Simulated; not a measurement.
# Ge15SiTe16, r2SCAN: a self-consistent calculation at fixed positions

Program: an electronic-structure code (development build), plane waves with its own PAW datasets. The cell is a crystal's, with a point defect. It was generated, and needn't be a real material.

## Input

Lengths are in Å, energies in eV and positions fractional. Keys for the starting density, mixing and convergence are left out.

```yaml
crystal:
  lattice:
    - [-2.958736, 5.896136, 2.992071]
    - [2.955631, -5.872238, 8.925313]
    - [9.133718, 6.026443, 2.988966]
  atoms:
    - { symbol: Ge, position: [0.978808, 0.988031, 0.010969] }
    - { symbol: Ge, position: [0.052424, 0.272082, 0.213555] }
    - { symbol: Ge, position: [0.982776, 0.516218, 0.473107] }
    - { symbol: Ge, position: [0.986137, 0.722449, 0.77099] }
    - { symbol: Ge, position: [0.382172, 0.960661, 0.543054] }
    - { symbol: Ge, position: [0.464086, 0.247762, 0.766351] }
    - { symbol: Ge, position: [0.468267, 0.58249, 0.648208] }
    - { symbol: Ge, position: [0.495653, 0.481673, 0.989411] }
    - { symbol: Ge, position: [0.568938, 0.951083, 0.830328] }
    - { symbol: Ge, position: [0.505735, 0.733652, 0.258288] }
    - { symbol: Ge, position: [0.552386, 0.130491, 0.158407] }
    - { symbol: Si, position: [0.491841, 0.368778, 0.356704] }
    - { symbol: Ge, position: [0.039123, 0.644018, 0.130483] }
    - { symbol: Ge, position: [0.013829, 0.863992, 0.377993] }
    - { symbol: Ge, position: [0.005885, 0.112196, 0.626984] }
    - { symbol: Ge, position: [0.977511, 0.326314, 0.879799] }
    - { symbol: Te, position: [0.192857, 0.110401, 0.397941] }
    - { symbol: Te, position: [0.27958, 0.371478, 0.633523] }
    - { symbol: Te, position: [0.241562, 0.619941, 0.884559] }
    - { symbol: Te, position: [0.281838, 0.906309, 0.106267] }
    - { symbol: Te, position: [0.763023, 0.116072, 0.881941] }
    - { symbol: Te, position: [0.727257, 0.488807, 0.755184] }
    - { symbol: Te, position: [0.720458, 0.357506, 0.125986] }
    - { symbol: Te, position: [0.746543, 0.723535, 0.998101] }
    - { symbol: Te, position: [0.715373, 0.620849, 0.381629] }
    - { symbol: Te, position: [0.712329, 0.970569, 0.256684] }
    - { symbol: Te, position: [0.720233, 0.885996, 0.642575] }
    - { symbol: Te, position: [0.739112, 0.224484, 0.51323] }
    - { symbol: Te, position: [0.279864, 0.493713, 0.279282] }
    - { symbol: Te, position: [0.231107, 0.760322, 0.515134] }
    - { symbol: Te, position: [0.237206, 0.008396, 0.758729] }
    - { symbol: Te, position: [0.308213, 0.244924, 0.013659] }
kpoints:
  mp_grid: { grid: [3, 2, 2], shift: [0.0, 0.5, 0.0] }
magnetization:
  spin_polarized: false
scf:
  occupations: { method: fermi_dirac, width: 0.0493 }
  lower_state_search: "off"
hamiltonian:
  pseudopotentials: { kind: paw }
  xc: r2scan
basis:
  ecutwfc: 500
```

## Result

- Free energy: -177091.1226 eV per cell, -5534.0976 eV per atom (its zero depends on the PAW datasets)
- Energy extrapolated to zero smearing: -177091.1175 eV per cell
- Valence electrons: 470
- k-points at the start of the run: 6
- Spin: not polarised

Electrons near each atom are the smooth valence density's integral over a sphere (radii in Å: Ge 1.40, Si 1.40, Te 1.40). The spheres may overlap, only waves up to 11 Å⁻¹ are summed, and the values aren't ionic charges.

| Atom | Electrons |
|---|---|
| Ge 1 | 12.60 |
| Ge 2 | 12.56 |
| Ge 3 | 12.57 |
| Ge 4 | 12.63 |
| Ge 5 | 12.98 |
| Ge 6 | 12.75 |
| Ge 7 | 12.78 |
| Ge 8 | 12.76 |
| Ge 9 | 13.13 |
| Ge 10 | 12.71 |
| Ge 11 | 12.88 |
| Si 12 | 2.99 |
| Ge 13 | 12.47 |
| Ge 14 | 12.59 |
| Ge 15 | 12.75 |
| Ge 16 | 12.64 |
| Te 17 | 14.10 |
| Te 18 | 14.21 |
| Te 19 | 14.05 |
| Te 20 | 14.04 |
| Te 21 | 14.40 |
| Te 22 | 14.10 |
| Te 23 | 14.18 |
| Te 24 | 14.07 |
| Te 25 | 14.16 |
| Te 26 | 14.17 |
| Te 27 | 14.14 |
| Te 28 | 14.00 |
| Te 29 | 14.19 |
| Te 30 | 14.26 |
| Te 31 | 14.16 |
| Te 32 | 14.18 |

Long-wave Fourier components of the smooth valence density, as the integral over the cell of the density times exp(-iG·r), in electrons:

| h k l | d, Å | Re | Im |
|---|---|---|---|
| 0 0 1 | 10.865 | 9.73 | 15.4 |
| 0 1 0 | 10.629 | 13.0 | -0.76 |
| 0 1 1 | 8.485 | 5.71 | -12.0 |
| 0 1 -1 | 6.941 | -15.4 | -21.0 |
| 1 0 0 | 6.860 | -4.47 | -5.95 |
| 1 0 1 | 6.594 | -10.6 | 8.53 |
| 1 -1 0 | 6.546 | 7.77 | -3.60 |
| 1 -1 1 | 5.922 | 9.03 | 1.44 |
| 0 0 2 | 5.432 | -9.31 | -9.08 |
| 1 -1 -1 | 5.337 | -4.73 | -7.16 |
| 1 1 1 | 5.332 | -7.15 | 27.5 |
| 0 2 0 | 5.314 | 13.9 | -12.8 |
| 0 1 2 | 5.280 | -12.3 | -7.03 |
| 1 0 -1 | 5.238 | -7.73 | 22.3 |

This state isn't known to be the ground state.
